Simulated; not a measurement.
# Er4, PBE: a self-consistent calculation at fixed positions

Program: an electronic-structure code (development build), plane waves with its own PAW datasets. The cell is strained, with displaced atoms. It was generated, and needn't be a real material.

## Input

Lengths are in Å, energies in eV and positions fractional. Keys for the starting density, mixing and convergence are left out.

```yaml
crystal:
  lattice:
    - [5.302094, 3.058274, -0.004073]
    - [-1.760082, 3.04566, -0.003795]
    - [1.770787, 3.044941, 5.547205]
  atoms:
    - { symbol: Er, position: [0.037739, 0.376323, 0.258457] }
    - { symbol: Er, position: [0.547365, 0.897869, 0.254191] }
    - { symbol: Er, position: [0.448932, 0.103404, 0.764861] }
    - { symbol: Er, position: [0.96467, 0.619432, 0.753433] }
kpoints:
  mp_grid: { grid: [4, 5, 3], shift: [0.0, 0.5, 0.0] }
magnetization:
  spin_polarized: false
scf:
  occupations: { method: fermi_dirac }
  lower_state_search: "off"
hamiltonian:
  pseudopotentials: { kind: paw }
  xc: pbe
basis:
  ecutwfc: 420
```

## Result

- Free energy: -48344.4710 eV per cell, -12086.1177 eV per atom (its zero depends on the PAW datasets)
- Energy extrapolated to zero smearing: -48343.4138 eV per cell
- Valence electrons: 88
- k-points at the start of the run: 31
- Spin: not polarised

Electrons near each atom are the smooth valence density's integral over a sphere (radii in Å: Er 1.40). The spheres may overlap, only waves up to 11 Å⁻¹ are summed, and the values aren't ionic charges.

| Atom | Electrons |
|---|---|
| Er 1 | 20.07 |
| Er 2 | 20.06 |
| Er 3 | 20.06 |
| Er 4 | 20.06 |

Long-wave Fourier components of the smooth valence density, as its integral over the cell times exp(-iG·r), in electrons:

| h k l | d, Å | Re | Im |
|---|---|---|---|
| 0 0 1 | 5.551 | 0.68 | -0.05 |
| 1 0 0 | 5.363 | 0.81 | -0.70 |
| 1 0 1 | 5.357 | 1.11 | -0.08 |
| 0 1 0 | 3.355 | 2.37 | -0.40 |
| 0 1 1 | 3.351 | -1.64 | -0.74 |
| 1 0 -1 | 3.169 | -3.69 | -0.53 |
| 1 0 2 | 3.165 | 0.07 | -0.76 |
| 2 0 1 | 3.060 | -29.6 | 1.30 |
| 1 -1 0 | 3.051 | -32.9 | 0.07 |
| 1 1 1 | 3.049 | -25.0 | 1.01 |
| 0 0 2 | 2.776 | -54.8 | 5.34 |
| 2 0 0 | 2.682 | 46.1 | 0.14 |
| 2 0 2 | 2.679 | -46.5 | 4.34 |
| 1 1 0 | 2.675 | -48.5 | -0.33 |

This state isn't known to be the ground state.
